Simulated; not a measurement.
# Ru2AlNb, r2SCAN: a self-consistent calculation at fixed positions

Program: an electronic-structure code (development build), plane waves with its own PAW datasets. The cell is strained, with displaced atoms. It was generated, and needn't be a real material.

## Input

Lengths are in Å, energies in eV and positions fractional. Keys for the starting density, mixing and convergence are left out.

```yaml
crystal:
  lattice:
    - [0.032385, 3.076783, 3.111746]
    - [3.166301, -0.014441, 3.158572]
    - [3.137197, 3.094505, 0.014663]
  atoms:
    - { symbol: Ru, position: [0.235468, 0.245183, 0.249156] }
    - { symbol: Ru, position: [0.72829, 0.757166, 0.772577] }
    - { symbol: Al, position: [0.01934, 0.009883, 0.012275] }
    - { symbol: Nb, position: [0.517889, 0.519865, 0.465156] }
kpoints:
  mp_grid: { grid: [5, 5, 5], shift: [0.5, 0.0, 0.5] }
magnetization:
  spin_polarized: false
scf:
  occupations: { method: fermi_dirac }
  lower_state_search: "off"
hamiltonian:
  pseudopotentials: { kind: paw }
  xc: r2scan
basis:
  ecutwfc: 500
```

## Result

- Free energy: -16887.9968 eV per cell, -4221.9992 eV per atom (its zero depends on the PAW datasets)
- Energy extrapolated to zero smearing: -16887.9937 eV per cell
- Valence electrons: 48
- k-points at the start of the run: 63
- Spin: not polarised

Electrons near each atom are the smooth valence density's integral over a sphere (radii in Å: Ru 1.40, Al 1.40, Nb 1.40). The spheres may overlap, only waves up to 11 Å⁻¹ are summed, and the values aren't ionic charges.

| Atom | Electrons |
|---|---|
| Ru 1 | 15.34 |
| Ru 2 | 15.35 |
| Al 3 | 2.45 |
| Nb 4 | 11.49 |

Long-wave Fourier components of the smooth valence density, as the integral over the cell of the density times exp(-iG·r), in electrons:

| h k l | d, Å | Re | Im |
|---|---|---|---|
| 0 1 0 | 3.635 | -6.22 | 0.95 |
| 1 1 1 | 3.613 | -9.16 | -0.20 |
| 0 0 1 | 3.591 | -5.23 | -1.96 |
| 1 0 0 | 3.564 | -7.51 | 0.73 |
| 0 1 1 | 3.135 | -12.3 | 2.11 |
| 1 1 0 | 3.127 | -12.5 | -3.99 |
| 1 0 1 | 3.093 | -12.4 | -0.30 |
| 1 2 1 | 2.236 | 17.9 | -0.21 |
| 0 1 -1 | 2.211 | 17.4 | -0.64 |
| 1 1 2 | 2.203 | 17.4 | 0.48 |
| 1 -1 0 | 2.200 | 17.5 | 1.67 |
| 1 0 -1 | 2.193 | 17.0 | 1.00 |
| 2 1 1 | 2.188 | 17.2 | 1.47 |
| 1 2 0 | 1.900 | -3.78 | 1.16 |

This state isn't known to be the ground state.
